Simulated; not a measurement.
# Tl2Mn2F8, r2SCAN +U: a self-consistent calculation at fixed positions

Program: an electronic-structure code (development build), plane waves with its own PAW datasets. The cell is a known structure type with other elements put in, at an estimated volume. It was generated, and needn't be a real material.

## Input

Lengths are in Å, energies in eV and positions fractional. Keys for the starting density, mixing and convergence are left out.

```yaml
crystal:
  lattice:
    - [3.62784625, 3.62784625, 0.0]
    - [0.0, 3.62784625, 6.40149097]
    - [3.62784625, 0.0, 6.40149097]
  atoms:
    - { symbol: Tl, position: [0.0, 0.0, 0.0] }
    - { symbol: Tl, position: [0.5, 0.5, 0.5] }
    - { symbol: Mn, position: [0.25, 0.25, 0.25] }
    - { symbol: Mn, position: [0.75, 0.75, 0.75] }
    - { symbol: F, position: [0.0, 0.0, 0.5] }
    - { symbol: F, position: [0.5, 0.5, 0.0] }
    - { symbol: F, position: [0.0, 0.5, 0.0] }
    - { symbol: F, position: [0.5, 0.0, 0.5] }
    - { symbol: F, position: [0.3925, 0.1075, 0.1075] }
    - { symbol: F, position: [0.8925, 0.6075, 0.6075] }
    - { symbol: F, position: [0.1075, 0.3925, 0.3925] }
    - { symbol: F, position: [0.6075, 0.8925, 0.8925] }
kpoints:
  mp_grid: { grid: [4, 4, 4], shift: [0.0, 0.5, 0.5] }
magnetization:
  spin_polarized: true
scf:
  occupations: { method: cold, width: 0.1278 }
hamiltonian:
  pseudopotentials: { kind: paw }
  xc: r2scan
  hubbard:
    projectors: all-electron-ortho-atomic
    sites: [{ species: Mn, l: d, u: 2.28, j: 0.95 }]
basis:
  ecutwfc: 500
```

## Result

- Free energy: -37208.4824 eV per cell, -3100.7069 eV per atom (its zero depends on the PAW datasets)
- Energy extrapolated to zero smearing: -37208.4815 eV per cell
- Valence electrons: 112
- k-points at the start of the run: 11
- Spin: collinear
- Total spin moment of the cell: about 8.0 μB

Electrons near each atom are the smooth valence density's integral over a sphere (radii in Å: Tl 1.40, Mn 1.40, F 0.96). The spheres may overlap, only waves up to 11 Å⁻¹ are summed, and the values aren't ionic charges. The spin moments are the program's own, from other spheres that don't overlap.

| Atom | Electrons | Spin moment, μB |
|---|---|---|
| Tl 1 | 11.10 | 0.00 |
| Tl 2 | 11.10 | 0.00 |
| Mn 3 | 16.43 | 3.25 |
| Mn 4 | 16.43 | 3.25 |
| F 5 | 6.87 | 0.06 |
| F 6 | 6.87 | 0.06 |
| F 7 | 6.87 | 0.06 |
| F 8 | 6.87 | 0.06 |
| F 9 | 6.76 | 0.02 |
| F 10 | 6.76 | 0.02 |
| F 11 | 6.76 | 0.02 |
| F 12 | 6.76 | 0.02 |

Long-wave Fourier components of the smooth valence density, as the integral over the cell of the density times exp(-iG·r), in electrons:

| h k l | d, Å | Re | Im |
|---|---|---|---|
| 0 1 1 | 6.402 | -25.7 | 0.00 |
| 1 0 1 | 3.628 | -30.0 | 0.00 |
| 1 1 0 | 3.628 | -30.0 | 0.00 |
| 0 2 2 | 3.201 | 38.0 | 0.00 |
| 1 0 -1 | 3.156 | 30.5 | 0.00 |
| 1 1 2 | 3.156 | 30.5 | 0.00 |
| 1 -1 0 | 3.156 | 30.5 | 0.00 |
| 1 2 1 | 3.156 | 30.5 | 0.00 |
| 0 1 -1 | 2.565 | 30.0 | 0.00 |
| 2 1 1 | 2.565 | 30.0 | 0.00 |
| 1 2 3 | 2.400 | 10.3 | 0.00 |
| 1 3 2 | 2.400 | 10.3 | 0.00 |
| 1 -1 -2 | 2.400 | 10.3 | 0.00 |
| 1 -2 -1 | 2.400 | 10.3 | 0.00 |

This state isn't known to be the ground state.
